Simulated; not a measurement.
# Zn24Sc2, r2SCAN: a self-consistent calculation at fixed positions

Program: an electronic-structure code (development build), plane waves with its own PAW datasets. The cell is disordered. It was generated, and needn't be a real material.

## Input

Lengths are in Å, energies in eV and positions fractional. Keys for the starting density, mixing and convergence are left out.

```yaml
crystal:
  lattice:
    - [6.373166, -1.773867, 0.235571]
    - [-0.353336, 8.701947, -1.929887]
    - [-0.213979, 1.29467, 8.065006]
  atoms:
    - { symbol: Zn, position: [0.782771, 0.589694, 0.308446] }
    - { symbol: Zn, position: [0.789829, 0.251571, 0.920106] }
    - { symbol: Zn, position: [0.446038, 0.893271, 0.652504] }
    - { symbol: Zn, position: [0.124731, 0.244734, 0.352281] }
    - { symbol: Zn, position: [0.130167, 0.79239, 0.447446] }
    - { symbol: Zn, position: [0.503461, 0.372431, 0.823326] }
    - { symbol: Zn, position: [0.115242, 0.87976, 0.157696] }
    - { symbol: Zn, position: [0.610126, 0.680107, 0.731513] }
    - { symbol: Sc, position: [0.642177, 0.210094, 0.562001] }
    - { symbol: Sc, position: [0.881619, 0.599807, 0.966032] }
    - { symbol: Zn, position: [0.77631, 0.289718, 0.241259] }
    - { symbol: Zn, position: [0.436481, 0.911558, 0.982942] }
    - { symbol: Zn, position: [0.135941, 0.45811, 0.153022] }
    - { symbol: Zn, position: [0.000239, 0.090836, 0.601416] }
    - { symbol: Zn, position: [0.341138, 0.465043, 0.553858] }
    - { symbol: Zn, position: [0.983655, 0.5609, 0.625873] }
    - { symbol: Zn, position: [0.071702, 0.847009, 0.753219] }
    - { symbol: Zn, position: [0.152325, 0.42857, 0.837961] }
    - { symbol: Zn, position: [0.466752, 0.372337, 0.135071] }
    - { symbol: Zn, position: [0.463987, 0.634066, 0.019667] }
    - { symbol: Zn, position: [0.486524, 0.969219, 0.297717] }
    - { symbol: Zn, position: [0.892319, 0.061843, 0.12652] }
    - { symbol: Zn, position: [0.413359, 0.672319, 0.336854] }
    - { symbol: Zn, position: [0.783036, 0.967453, 0.834891] }
    - { symbol: Zn, position: [0.24304, 0.120822, 0.963598] }
    - { symbol: Zn, position: [0.811902, 0.883076, 0.367229] }
kpoints:
  mp_grid: { grid: [3, 2, 3], shift: [0.0, 0.0, 0.5] }
magnetization:
  spin_polarized: false
scf:
  occupations: { method: fermi_dirac, width: 0.0311 }
  lower_state_search: "off"
hamiltonian:
  pseudopotentials: { kind: paw }
  xc: r2scan
basis:
  ecutwfc: 500
```

## Result

- Free energy: -84093.5855 eV per cell, -3234.3687 eV per atom (its zero depends on the PAW datasets)
- Energy extrapolated to zero smearing: -84093.5710 eV per cell
- Valence electrons: 310
- k-points at the start of the run: 10
- Spin: not polarised

Electrons near each atom are the smooth valence density's integral over a sphere (radii in Å: Zn 1.40, Sc 1.40). The spheres may overlap, only waves up to 11 Å⁻¹ are summed, and the values aren't ionic charges.

| Atom | Electrons |
|---|---|
| Zn 1 | 11.22 |
| Zn 2 | 11.32 |
| Zn 3 | 11.34 |
| Zn 4 | 11.29 |
| Zn 5 | 11.45 |
| Zn 6 | 11.41 |
| Zn 7 | 11.41 |
| Zn 8 | 11.30 |
| Sc 9 | 9.29 |
| Sc 10 | 9.43 |
| Zn 11 | 11.41 |
| Zn 12 | 11.33 |
| Zn 13 | 11.45 |
| Zn 14 | 11.20 |
| Zn 15 | 11.24 |
| Zn 16 | 11.22 |
| Zn 17 | 11.35 |
| Zn 18 | 11.38 |
| Zn 19 | 11.36 |
| Zn 20 | 11.37 |
| Zn 21 | 11.32 |
| Zn 22 | 11.45 |
| Zn 23 | 11.31 |
| Zn 24 | 11.50 |
| Zn 25 | 11.19 |
| Zn 26 | 11.34 |

Long-wave Fourier components of the smooth valence density, as its integral over the cell times exp(-iG·r), in electrons:

| h k l | d, Å | Re | Im |
|---|---|---|---|
| 0 1 0 | 8.467 | 1.18 | 9.85 |
| 0 0 1 | 8.146 | 15.7 | -5.20 |
| 1 0 0 | 6.291 | 4.51 | -2.40 |
| 0 1 -1 | 6.092 | 1.00 | -16.0 |
| 1 -1 0 | 6.021 | 4.00 | 18.0 |
| 0 1 1 | 5.671 | -6.51 | -17.9 |
| 1 0 -1 | 5.112 | -8.18 | 5.35 |
| 1 0 1 | 4.856 | -10.2 | -2.67 |
| 1 -1 1 | 4.842 | 5.53 | 1.28 |
| 1 -1 -1 | 4.842 | 0.54 | -5.29 |
| 1 1 0 | 4.434 | 20.2 | 1.77 |
| 0 2 0 | 4.234 | 14.7 | 22.5 |
| 1 -2 0 | 4.160 | -21.5 | 3.05 |
| 0 0 2 | 4.073 | -15.8 | 6.01 |

This state isn't known to be the ground state.
